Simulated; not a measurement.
# Ag4Cl4Si2S2Hf2, r2SCAN: a self-consistent calculation at fixed positions

Program: an electronic-structure code (development build), plane waves with its own PAW datasets. The cell is a stack of two films. It was generated, and needn't be a real material.

## Input

Lengths are in Å, energies in eV and positions fractional. Keys for the starting density, mixing and convergence are left out.

```yaml
crystal:
  lattice:
    - [3.646832, 0.000166, 0.014955]
    - [-0.000166, -3.635833, 0.007086]
    - [0.079795, -0.037811, 19.438523]
  atoms:
    - { symbol: Ag, position: [0.233699, 0.655021, 0.08698] }
    - { symbol: Ag, position: [0.811251, 0.129494, 0.225848] }
    - { symbol: Ag, position: [0.383174, 0.60128, 0.386212] }
    - { symbol: Ag, position: [0.741993, 0.174057, 0.545809] }
    - { symbol: Cl, position: [0.775415, 0.173933, 0.08471] }
    - { symbol: Cl, position: [0.324058, 0.63465, 0.234146] }
    - { symbol: Cl, position: [0.850722, 0.097054, 0.38575] }
    - { symbol: Cl, position: [0.324261, 0.642585, 0.536201] }
    - { symbol: Si, position: [0.963895, 0.708393, 0.960213] }
    - { symbol: Si, position: [0.472197, 0.17591, 0.940397] }
    - { symbol: S, position: [0.532713, 0.706659, 0.817983] }
    - { symbol: S, position: [0.066054, 0.120188, 0.731004] }
    - { symbol: Hf, position: [0.58589, 0.778518, 0.676427] }
    - { symbol: Hf, position: [0.006905, 0.280994, 0.849299] }
kpoints:
  mp_grid: { grid: [5, 5, 1], shift: [0.0, 0.5, 0.0] }
magnetization:
  spin_polarized: false
scf:
  occupations: { method: gaussian, width: 0.0956 }
  lower_state_search: "off"
hamiltonian:
  pseudopotentials: { kind: paw }
  xc: r2scan
basis:
  ecutwfc: 500
```

## Result

- Free energy: -69310.6702 eV per cell, -4950.7622 eV per atom (its zero depends on the PAW datasets)
- Energy extrapolated to zero smearing: -69310.6594 eV per cell
- Valence electrons: 176
- k-points at the start of the run: 13
- Spin: not polarised

Electrons near each atom are the smooth valence density's integral over a sphere (radii in Å: Ag 1.40, Cl 1.28, Si 1.40, S 1.32, Hf 1.40). The spheres may overlap, only waves up to 11 Å⁻¹ are summed, and the values aren't ionic charges.

| Atom | Electrons |
|---|---|
| Ag 1 | 18.09 |
| Ag 2 | 18.01 |
| Ag 3 | 18.00 |
| Ag 4 | 18.17 |
| Cl 5 | 6.36 |
| Cl 6 | 6.31 |
| Cl 7 | 6.31 |
| Cl 8 | 6.37 |
| Si 9 | 3.40 |
| Si 10 | 3.50 |
| S 11 | 5.62 |
| S 12 | 5.68 |
| Hf 13 | 23.91 |
| Hf 14 | 24.41 |

Long-wave Fourier components of the smooth valence density, as its integral over the cell times exp(-iG·r), in electrons:

| h k l | d, Å | Re | Im |
|---|---|---|---|
| 0 0 1 | 19.438 | -5.90 | 8.75 |
| 0 0 2 | 9.719 | -13.8 | -6.11 |
| 0 0 3 | 6.479 | -12.8 | -3.20 |
| 0 0 4 | 4.859 | -23.4 | -9.37 |
| 0 0 5 | 3.888 | -4.93 | -24.7 |
| 1 0 0 | 3.647 | -2.51 | 12.4 |
| 0 1 0 | 3.636 | -1.48 | -1.61 |
| 1 0 1 | 3.590 | 17.4 | -15.5 |
| 1 0 -1 | 3.579 | 38.5 | -17.3 |
| 0 1 1 | 3.576 | -3.83 | -3.26 |
| 0 1 -1 | 3.571 | -7.73 | -12.4 |
| 1 0 2 | 3.424 | 11.7 | 7.65 |
| 0 1 2 | 3.410 | 13.4 | -15.5 |
| 1 0 -2 | 3.405 | -16.3 | -28.0 |

This state isn't known to be the ground state.
